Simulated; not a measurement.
# Pd6Pb4Sb2, r2SCAN: a self-consistent calculation at fixed positions

Program: an electronic-structure code (development build), plane waves with its own PAW datasets. The cell is a known structure type with other elements put in, then strained and with its atoms displaced. It was generated, and needn't be a real material.

## Input

Lengths are in Å, energies in eV and positions fractional. Keys for the starting density, mixing and convergence are left out.

```yaml
crystal:
  lattice:
    - [6.031535, 3.509393, 0.010152]
    - [6.057961, -3.555062, 0.010987]
    - [-0.010355, 0.000707, -5.949339]
  atoms:
    - { symbol: Pd, position: [0.983775, 0.001006, 0.964961] }
    - { symbol: Pd, position: [0.040907, 0.942681, 0.437851] }
    - { symbol: Pb, position: [0.62858, 0.031552, 0.736342] }
    - { symbol: Pb, position: [0.297299, 0.041763, 0.221057] }
    - { symbol: Pb, position: [0.017998, 0.370137, 0.651622] }
    - { symbol: Pb, position: [0.976863, 0.67632, 0.194369] }
    - { symbol: Sb, position: [0.289494, 0.729678, 0.770507] }
    - { symbol: Sb, position: [0.691811, 0.26605, 0.302543] }
    - { symbol: Pd, position: [0.399838, 0.343816, 0.017599] }
    - { symbol: Pd, position: [0.611521, 0.656955, 0.505758] }
    - { symbol: Pd, position: [0.694118, 0.556796, 0.021048] }
    - { symbol: Pd, position: [0.351706, 0.387428, 0.463409] }
kpoints:
  mp_grid: { grid: [3, 3, 3], shift: [0.0, 0.5, 0.0] }
magnetization:
  spin_polarized: false
scf:
  occupations: { method: fermi_dirac }
  lower_state_search: "off"
hamiltonian:
  pseudopotentials: { kind: paw }
  xc: r2scan
basis:
  ecutwfc: 500
```

## Result

- Free energy: -102597.7721 eV per cell, -8549.8143 eV per atom (its zero depends on the PAW datasets)
- Energy extrapolated to zero smearing: -102597.7024 eV per cell
- Valence electrons: 194
- k-points at the start of the run: 14
- Spin: not polarised

Electrons near each atom are the smooth valence density's integral over a sphere (radii in Å: Pd 1.40, Pb 1.40, Sb 1.40). The spheres may overlap, only waves up to 11 Å⁻¹ are summed, and the values aren't ionic charges.

| Atom | Electrons |
|---|---|
| Pd 1 | 17.58 |
| Pd 2 | 17.62 |
| Pb 3 | 12.09 |
| Pb 4 | 12.09 |
| Pb 5 | 12.06 |
| Pb 6 | 12.16 |
| Sb 7 | 13.35 |
| Sb 8 | 13.52 |
| Pd 9 | 17.49 |
| Pd 10 | 17.33 |
| Pd 11 | 17.27 |
| Pd 12 | 17.65 |

Long-wave Fourier components of the smooth valence density, as its integral over the cell times exp(-iG·r), in electrons:

| h k l | d, Å | Re | Im |
|---|---|---|---|
| 0 1 0 | 6.119 | -7.42 | -2.61 |
| 1 0 0 | 6.079 | -4.95 | -2.13 |
| 1 1 0 | 6.045 | 25.3 | 7.03 |
| 0 0 1 | 5.949 | -3.10 | -10.3 |
| 0 1 -1 | 4.270 | 11.5 | -4.04 |
| 0 1 1 | 4.261 | -6.77 | -1.13 |
| 1 0 -1 | 4.255 | 0.14 | 8.56 |
| 1 0 1 | 4.249 | 5.19 | 3.01 |
| 1 1 -1 | 4.247 | -1.52 | 5.64 |
| 1 1 1 | 4.233 | 6.68 | 1.21 |
| 1 -1 0 | 3.532 | 36.2 | -20.0 |
| 1 2 0 | 3.512 | 49.6 | 12.4 |
| 2 1 0 | 3.489 | 36.1 | -5.01 |
| 0 2 0 | 3.060 | 13.4 | 6.03 |

This state isn't known to be the ground state.
